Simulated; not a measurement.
# ONa5K3, r2SCAN: a self-consistent calculation at fixed positions

Program: an electronic-structure code (development build), plane waves with its own PAW datasets. The system is an isolated atom, molecule or cluster in a periodic box.

## Input

Lengths are in Å, energies in eV and positions fractional. Keys for the starting density, mixing and convergence are left out.

```yaml
crystal:
  lattice:
    - [17.407848, 0.0, 0.0]
    - [0.0, 15.514661, 0.0]
    - [0.0, 0.0, 15.16347]
  atoms:
    - { symbol: O, position: [0.473168411, 0.461586742, 0.385128124] }
    - { symbol: Na, position: [0.408607856, 0.470179386, 0.513370998] }
    - { symbol: K, position: [0.506112697, 0.637107874, 0.439076893] }
    - { symbol: Na, position: [0.378251447, 0.54300117, 0.317826707] }
    - { symbol: K, position: [0.595631057, 0.397407004, 0.487584269] }
    - { symbol: Na, position: [0.461241452, 0.310632351, 0.35856436] }
    - { symbol: K, position: [0.276849594, 0.435460492, 0.682173293] }
    - { symbol: Na, position: [0.723150406, 0.483397286, 0.615263208] }
    - { symbol: Na, position: [0.326456338, 0.689367649, 0.472486625] }
kpoints:
  mp_grid: { grid: [1, 1, 1], shift: [0.0, 0.0, 0.0] }
magnetization:
  spin_polarized: false
scf:
  occupations: { method: fermi_dirac }
  lower_state_search: "off"
hamiltonian:
  pseudopotentials: { kind: paw }
  xc: r2scan
basis:
  ecutwfc: 500
```

## Result

- Free energy: -12635.0856 eV per cell, -1403.8984 eV per atom (its zero depends on the PAW datasets)
- Energy extrapolated to zero smearing: -12634.9778 eV per cell
- Valence electrons: 78
- k-points at the start of the run: 1
- Spin: not polarised

Electrons near each atom are the smooth valence density's integral over a sphere (radii in Å: O 0.95, Na 1.40, K 1.40). The spheres may overlap, only waves up to 11 Å⁻¹ are summed, and the values aren't ionic charges.

| Atom | Electrons |
|---|---|
| O 1 | 5.52 |
| Na 2 | 8.32 |
| K 3 | 7.82 |
| Na 4 | 8.24 |
| K 5 | 7.83 |
| Na 6 | 8.19 |
| K 7 | 7.79 |
| Na 8 | 8.21 |
| Na 9 | 8.23 |

Long-wave Fourier components of the smooth valence density, as its integral over the cell times exp(-iG·r), in electrons:

| h k l | d, Å | Re | Im |
|---|---|---|---|
| 1 0 0 | 17.408 | -51.5 | -16.5 |
| 0 1 0 | 15.515 | -59.1 | -3.67 |
| 0 0 1 | 15.164 | -58.3 | -9.74 |
| 1 1 0 | 11.582 | 43.7 | 13.7 |
| 1 -1 0 | 11.582 | 31.6 | 6.29 |
| 1 0 1 | 11.434 | 33.7 | 26.5 |
| 1 0 -1 | 11.434 | 46.6 | -8.56 |
| 0 1 1 | 10.844 | 45.4 | 3.77 |
| 0 1 -1 | 10.844 | 41.1 | -3.54 |
| 1 1 1 | 9.204 | -29.5 | -20.6 |
| 1 1 -1 | 9.204 | -43.5 | 9.60 |
| 1 -1 1 | 9.204 | -19.0 | -10.2 |
| 1 -1 -1 | 9.204 | -25.1 | 5.68 |
| 2 0 0 | 8.704 | 7.55 | 21.1 |

This state isn't known to be the ground state.
